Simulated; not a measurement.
# IYbBi2O4, PBEsol +U: a self-consistent calculation at fixed positions

Program: an electronic-structure code (development build), plane waves with its own PAW datasets. The cell is strained, with displaced atoms. It was generated, and needn't be a real material.

## Input

Lengths are in Å, energies in eV and positions fractional. Keys for the starting density, mixing and convergence are left out.

```yaml
crystal:
  lattice:
    - [3.934279, -0.000103, -0.001085]
    - [-0.000103, 3.935975, -0.001548]
    - [-0.002672, -0.003815, 9.692166]
  atoms:
    - { symbol: I, position: [0.995333, 0.978176, 0.509857] }
    - { symbol: Yb, position: [0.969018, 0.032674, 0.991372] }
    - { symbol: Bi, position: [0.490887, 0.495006, 0.735467] }
    - { symbol: Bi, position: [0.50856, 0.479008, 0.256329] }
    - { symbol: O, position: [0.507889, 0.992989, 0.864806] }
    - { symbol: O, position: [0.037598, 0.482536, 0.868122] }
    - { symbol: O, position: [0.52141, 0.064546, 0.125526] }
    - { symbol: O, position: [0.02932, 0.530963, 0.138232] }
kpoints:
  mp_grid: { grid: [5, 5, 2], shift: [0.5, 0.5, 0.0] }
magnetization:
  spin_polarized: false
scf:
  occupations: { method: gaussian, width: 0.0522 }
hamiltonian:
  pseudopotentials: { kind: paw }
  xc: pbesol
  hubbard:
    projectors: all-electron-ortho-atomic
    sites: [{ species: Yb, l: f, u_eff: 6.98 }]
basis:
  ecutwfc: 420
```

## Result

- Free energy: -47837.4409 eV per cell, -5979.6801 eV per atom (its zero depends on the PAW datasets)
- Energy extrapolated to zero smearing: -47837.4359 eV per cell
- Valence electrons: 95
- k-points at the start of the run: 26
- Spin: not polarised

Electrons near each atom are the smooth valence density's integral over a sphere (radii in Å: I 1.40, Yb 1.40, Bi 1.40, O 0.95). The spheres may overlap, only waves up to 11 Å⁻¹ are summed, and the values aren't ionic charges.

| Atom | Electrons |
|---|---|
| I 1 | 15.10 |
| Yb 2 | 22.23 |
| Bi 3 | 12.64 |
| Bi 4 | 12.75 |
| O 5 | 5.61 |
| O 6 | 5.63 |
| O 7 | 5.65 |
| O 8 | 5.59 |

Eigenvalues of the Hubbard occupation matrices (for one spin):

- Yb 2 4f: 0.71 1.00 1.00 1.00 1.00 1.00 1.00

Long-wave Fourier components of the smooth valence density, as its integral over the cell times exp(-iG·r), in electrons:

| h k l | d, Å | Re | Im |
|---|---|---|---|
| 0 0 1 | 9.692 | 20.8 | 2.27 |
| 0 0 2 | 4.846 | 9.36 | -0.64 |
| 0 1 0 | 3.936 | 10.7 | -5.09 |
| 1 0 0 | 3.934 | 10.9 | 2.77 |
| 0 1 -1 | 3.648 | 8.70 | -8.47 |
| 1 0 -1 | 3.646 | 5.82 | 1.09 |
| 0 1 1 | 3.646 | 6.28 | -4.00 |
| 1 0 1 | 3.645 | 8.35 | 3.73 |
| 0 0 3 | 3.231 | -5.38 | 4.84 |
| 0 1 -2 | 3.056 | 42.6 | -2.35 |
| 1 0 -2 | 3.055 | 41.4 | 2.35 |
| 0 1 2 | 3.054 | 42.4 | 0.67 |
| 1 0 2 | 3.054 | 41.8 | 4.94 |
| 1 -1 0 | 2.783 | 21.5 | 4.62 |

This state isn't known to be the ground state.
